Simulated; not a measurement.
# Ni2F6, LDA with spin-orbit coupling: a self-consistent calculation at fixed positions

Program: an electronic-structure code (development build), plane waves with its own PAW datasets. The cell is a known structure type with other elements put in, at an estimated volume. It was generated, and needn't be a real material.

## Input

Lengths are in Å, energies in eV and positions fractional. Keys for the starting density, mixing and convergence are left out.

```yaml
crystal:
  lattice:
    - [4.809858, 0.0, 0.0]
    - [-2.404929, 4.16546, 0.0]
    - [-2.404929, 1.388487, 4.155364]
  atoms:
    - { symbol: Ni, position: [0.0, 0.0, 0.0], spin: 2, spin_axis: [-0.48119, 0.27782, 0.83143] }
    - { symbol: Ni, position: [0.5, 0.5, 0.5], spin: -2, spin_axis: [-0.48119, 0.27782, 0.83143] }
    - { symbol: F, position: [0.1424, 0.6425, 0.2499] }
    - { symbol: F, position: [0.3575, 0.25, 0.2499] }
    - { symbol: F, position: [0.75, 0.8576, 0.2499] }
    - { symbol: F, position: [0.8576, 0.3575, 0.7501] }
    - { symbol: F, position: [0.6425, 0.75, 0.7501] }
    - { symbol: F, position: [0.25, 0.1424, 0.7501] }
kpoints:
  mp_grid: { grid: [5, 5, 4], shift: [0.5, 0.5, 0.0] }
magnetization:
  noncollinear: true
  spin_orbit: true
scf:
  occupations: { method: fermi_dirac }
hamiltonian:
  pseudopotentials: { kind: paw_fr }
  xc: lda
basis:
  ecutwfc: 420
```

## Result

- Free energy: -16305.5830 eV per cell, -2038.1979 eV per atom (its zero depends on the PAW datasets)
- Energy extrapolated to zero smearing: -16305.5323 eV per cell
- Valence electrons: 78
- k-points at the start of the run: 51
- Spin: spinor wavefunctions
- Total spin moment of the cell: about (-0.8, -1.4, 0.0) μB

Electrons near each atom are the smooth valence density's integral over a sphere (radii in Å: Ni 1.38, F 0.96). The spheres may overlap, only waves up to 11 Å⁻¹ are summed, and the values aren't ionic charges. The spin moments are the program's own, under a smooth weight round each atom that overlaps its neighbours', so an atom can show some of a neighbour's spin and they needn't add up to the total.

| Atom | Electrons | Spin moment (x, y, z), μB |
|---|---|---|
| Ni 1 | 19.41 | -0.35, -0.54, -0.01 |
| Ni 2 | 19.40 | -0.24, -0.61, -0.01 |
| F 3 | 6.72 | -0.06, -0.12, 0.00 |
| F 4 | 6.72 | -0.06, -0.12, 0.00 |
| F 5 | 6.72 | -0.06, -0.12, 0.00 |
| F 6 | 6.72 | -0.06, -0.12, 0.00 |
| F 7 | 6.72 | -0.06, -0.12, 0.00 |
| F 8 | 6.72 | -0.06, -0.12, 0.00 |

Long-wave Fourier components of the smooth valence density, as its integral over the cell times exp(-iG·r), in electrons:

| h k l | d, Å | Re | Im |
|---|---|---|---|
| 0 0 1 | 4.155 | 0.02 | 0.00 |
| 0 1 1 | 3.463 | 34.6 | 0.00 |
| 1 0 -1 | 3.463 | 34.6 | 0.00 |
| 1 -1 0 | 3.463 | 34.6 | 0.00 |
| 1 0 1 | 2.495 | 18.8 | 0.00 |
| 1 -1 -2 | 2.495 | 18.8 | 0.00 |
| 0 1 -1 | 2.495 | 18.8 | 0.00 |
| 1 1 0 | 2.405 | 11.1 | 0.00 |
| 1 -2 -1 | 2.405 | 11.1 | 0.00 |
| 2 -1 -1 | 2.405 | 11.1 | 0.00 |
| 1 1 1 | 2.082 | 18.3 | 0.00 |
| 1 -2 -2 | 2.082 | -18.3 | 0.00 |
| 1 1 -1 | 2.082 | -18.3 | 0.00 |
| 1 -2 0 | 2.082 | 18.3 | 0.00 |

This state isn't known to be the ground state.
